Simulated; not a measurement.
# S4N4C4Ca2, PBE: a self-consistent calculation at fixed positions

Program: an electronic-structure code (development build), plane waves with its own PAW datasets. The cell is a slab in vacuum. It was generated, and needn't be a real material.

## Input

Lengths are in Å, energies in eV and positions fractional. Keys for the starting density, mixing and convergence are left out.

```yaml
crystal:
  lattice:
    - [5.862179, 0.0, 0.0]
    - [-0.03463, -7.967008, 0.0]
    - [0.0, 0.0, 20.50630064]
  atoms:
    - { symbol: S, position: [0.94042, 0.330845, 0.51575293] }
    - { symbol: S, position: [0.492938, 0.172733, 0.62120783] }
    - { symbol: S, position: [0.569621, 0.672947, 0.58702634] }
    - { symbol: S, position: [0.02611, 0.825637, 0.48300775] }
    - { symbol: "N", position: [0.791436, 0.546032, 0.37879217] }
    - { symbol: "N", position: [0.006965, 0.946005, 0.61471753] }
    - { symbol: "N", position: [0.351491, 0.456582, 0.46101674] }
    - { symbol: "N", position: [0.518574, 0.051058, 0.48751803] }
    - { symbol: C, position: [0.327327, 0.601332, 0.61897486] }
    - { symbol: C, position: [0.011856, 0.907161, 0.556754] }
    - { symbol: C, position: [0.190658, 0.395082, 0.486057] }
    - { symbol: C, position: [0.495694, 0.105057, 0.54533327] }
    - { symbol: Ca, position: [0.635313, 0.252473, 0.39392943] }
    - { symbol: Ca, position: [0.520979, 0.759103, 0.44622766] }
kpoints:
  mp_grid: { grid: [3, 3, 1], shift: [0.5, 0.5, 0.0] }
magnetization:
  spin_polarized: false
scf:
  occupations: { method: fermi_dirac }
hamiltonian:
  pseudopotentials: { kind: paw }
  xc: pbe
basis:
  ecutwfc: 420
efield:
  axis: 3
  dipole_correction: true
  amplitude: 0.284
```

## Result

- Free energy: -9774.0283 eV per cell, -698.1449 eV per atom (its zero depends on the PAW datasets)
- Energy extrapolated to zero smearing: -9773.8553 eV per cell
- Valence electrons: 80
- k-points at the start of the run: 5
- Spin: not polarised

Electrons near each atom are the smooth valence density's integral over a sphere (radii in Å: S 1.32, N 1.02, C 1.06, Ca 1.40). The spheres may overlap, only waves up to 11 Å⁻¹ are summed, and the values aren't ionic charges.

| Atom | Electrons |
|---|---|
| S 1 | 5.50 |
| S 2 | 5.46 |
| S 3 | 5.47 |
| S 4 | 5.62 |
| N 5 | 4.30 |
| N 6 | 5.04 |
| N 7 | 5.32 |
| N 8 | 5.15 |
| C 9 | 3.41 |
| C 10 | 4.65 |
| C 11 | 4.76 |
| C 12 | 4.46 |
| Ca 13 | 8.32 |
| Ca 14 | 8.32 |

Long-wave Fourier components of the smooth valence density, as the integral over the cell of the density times exp(-iG·r), in electrons:

| h k l | d, Å | Re | Im |
|---|---|---|---|
| 0 0 1 | 20.506 | -69.4 | 0.95 |
| 0 0 2 | 10.253 | 43.3 | -0.21 |
| 0 1 0 | 7.967 | -0.18 | 0.14 |
| 0 1 1 | 7.426 | -3.25 | 6.57 |
| 0 1 -1 | 7.426 | 2.40 | -7.83 |
| 0 0 3 | 6.835 | -14.8 | -2.66 |
| 0 1 2 | 6.291 | 5.71 | -9.14 |
| 0 1 -2 | 6.291 | -2.18 | 12.4 |
| 1 0 0 | 5.862 | -14.5 | 4.64 |
| 1 0 1 | 5.636 | 19.4 | -0.15 |
| 1 0 -1 | 5.636 | 4.91 | -5.27 |
| 0 1 3 | 5.188 | -5.23 | 7.44 |
| 0 1 -3 | 5.188 | -0.40 | -11.5 |
| 0 0 4 | 5.127 | -4.15 | 6.38 |

This state isn't known to be the ground state.
